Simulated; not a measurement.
# Zr2Au, a composed functional: a self-consistent calculation at fixed positions

Program: an electronic-structure code (development build), plane waves with its own PAW datasets. The cell matches entry 1510330 of the Crystallography Open Database, at 1.023 times its volume per atom.

## Input

Lengths are in Å, energies in eV and positions fractional. Keys for the starting density, mixing and convergence are left out.

```yaml
crystal:
  lattice:
    - [0.0, 3.296569, 0.0]
    - [3.296569, 0.0, 0.0]
    - [1.648284, 1.648284, -5.793176]
  atoms:
    - { symbol: Zr, position: [0.34, 0.34, 0.32] }
    - { symbol: Zr, position: [0.66, 0.66, 0.68] }
    - { symbol: Au, position: [0.0, 0.0, 0.0] }
kpoints:
  mp_grid: { grid: [4, 4, 2], shift: [0, 0, 0] }
magnetization:
  spin_polarized: false
scf:
  occupations: { method: fermi_dirac, width: 0.0128 }
hamiltonian:
  pseudopotentials: { kind: paw }
  xc:
    exchange: pbe
    correlation: pbe
    exx: { coeff: 0.202, omega: 0.169 }
basis:
  ecutwfc: 420
```

## Result

The hybrid ran on the mesh above. Its free energy and density were then corrected to a 6×6×3 mesh, by adding the change that a PBE run showed between the two meshes.

- Free energy: -21524.1889 eV per cell, -7174.7296 eV per atom (its zero depends on the PAW datasets)
- Valence electrons: 43
- k-points at the start of the run: 14
- Spin: not polarised

Electrons near each atom are the smooth valence density's integral over a sphere (radii in Å: Zr 1.40, Au 1.40). The spheres may overlap, only waves up to 11 Å⁻¹ are summed, and the values aren't ionic charges.

| Atom | Electrons |
|---|---|
| Zr 1 | 9.96 |
| Zr 2 | 9.96 |
| Au 3 | 17.99 |

Long-wave Fourier components of the smooth valence density, as its integral over the cell times exp(-iG·r), in electrons:

| h k l | d, Å | Re | Im |
|---|---|---|---|
| 0 0 1 | 5.793 | 8.23 | 0.00 |
| 0 1 1 | 3.171 | 5.65 | 0.00 |
| 1 0 1 | 3.171 | 5.65 | 0.00 |
| 0 1 0 | 3.171 | 5.66 | 0.00 |
| 1 0 0 | 3.171 | 5.66 | 0.00 |
| 0 0 2 | 2.897 | 4.33 | 0.00 |
| 0 1 2 | 2.507 | 18.8 | 0.00 |
| 0 1 -1 | 2.507 | 18.8 | 0.00 |
| 1 0 2 | 2.507 | 18.8 | 0.00 |
| 1 0 -1 | 2.507 | 18.8 | 0.00 |
| 1 1 1 | 2.331 | 17.0 | 0.00 |
| 1 -1 0 | 2.331 | 17.1 | 0.00 |
| 1 1 0 | 2.163 | 4.92 | 0.00 |
| 1 1 2 | 2.163 | 4.91 | 0.00 |

This state isn't known to be the ground state.
